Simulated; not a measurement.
# CaB5, revPBE: a self-consistent calculation at fixed positions

Program: an electronic-structure code (development build), plane waves with its own PAW datasets. The cell is a crystal's, with a point defect. It was generated, and needn't be a real material.

## Input

Lengths are in Å, energies in eV and positions fractional. Keys for the starting density, mixing and convergence are left out.

```yaml
crystal:
  lattice:
    - [4.214703, -0.009685, -0.031148]
    - [-0.009685, 4.289583, -0.085935]
    - [-0.031148, -0.085935, 4.26057]
  atoms:
    - { symbol: Ca, position: [0.00155, 0.004824, 0.000874] }
    - { symbol: B, position: [0.51411, 0.49562, 0.799845] }
    - { symbol: B, position: [0.199441, 0.495312, 0.494534] }
    - { symbol: B, position: [0.798314, 0.502468, 0.499394] }
    - { symbol: B, position: [0.500956, 0.198781, 0.500916] }
    - { symbol: B, position: [0.502727, 0.801062, 0.502484] }
kpoints:
  mp_grid: { grid: [4, 4, 4], shift: [0.5, 0.5, 0.5] }
magnetization:
  spin_polarized: false
scf:
  occupations: { method: fermi_dirac }
  lower_state_search: "off"
hamiltonian:
  pseudopotentials: { kind: paw }
  xc: revpbe
basis:
  ecutwfc: 420
```

## Result

- Free energy: -2602.2970 eV per cell, -433.7162 eV per atom (its zero depends on the PAW datasets)
- Energy extrapolated to zero smearing: -2602.2462 eV per cell
- Valence electrons: 25
- k-points at the start of the run: 32
- Spin: not polarised

Electrons near each atom are the smooth valence density's integral over a sphere (radii in Å: Ca 1.40, B 1.15). The spheres may overlap, only waves up to 11 Å⁻¹ are summed, and the values aren't ionic charges.

| Atom | Electrons |
|---|---|
| Ca 1 | 8.31 |
| B 2 | 2.95 |
| B 3 | 3.12 |
| B 4 | 3.19 |
| B 5 | 3.19 |
| B 6 | 3.11 |

Long-wave Fourier components of the smooth valence density, as its integral over the cell times exp(-iG·r), in electrons:

| h k l | d, Å | Re | Im |
|---|---|---|---|
| 0 1 0 | 4.287 | 2.25 | -0.30 |
| 0 0 1 | 4.258 | -0.56 | 1.85 |
| 1 0 0 | 4.214 | 2.18 | 0.17 |
| 0 1 -1 | 3.084 | 7.18 | 1.17 |
| 1 0 -1 | 3.018 | 7.25 | 1.34 |
| 1 -1 0 | 3.013 | 5.19 | -0.06 |
| 1 1 0 | 2.998 | 5.00 | -0.30 |
| 1 0 1 | 2.973 | 6.81 | -1.41 |
| 0 1 1 | 2.962 | 6.94 | -1.39 |
| 1 1 -1 | 2.497 | 6.28 | -1.04 |
| 1 -1 1 | 2.480 | 6.32 | 0.86 |
| 1 -1 -1 | 2.439 | 5.89 | -0.67 |
| 1 1 1 | 2.408 | 6.09 | 0.55 |
| 0 2 0 | 2.143 | 4.78 | -0.19 |

This state isn't known to be the ground state.
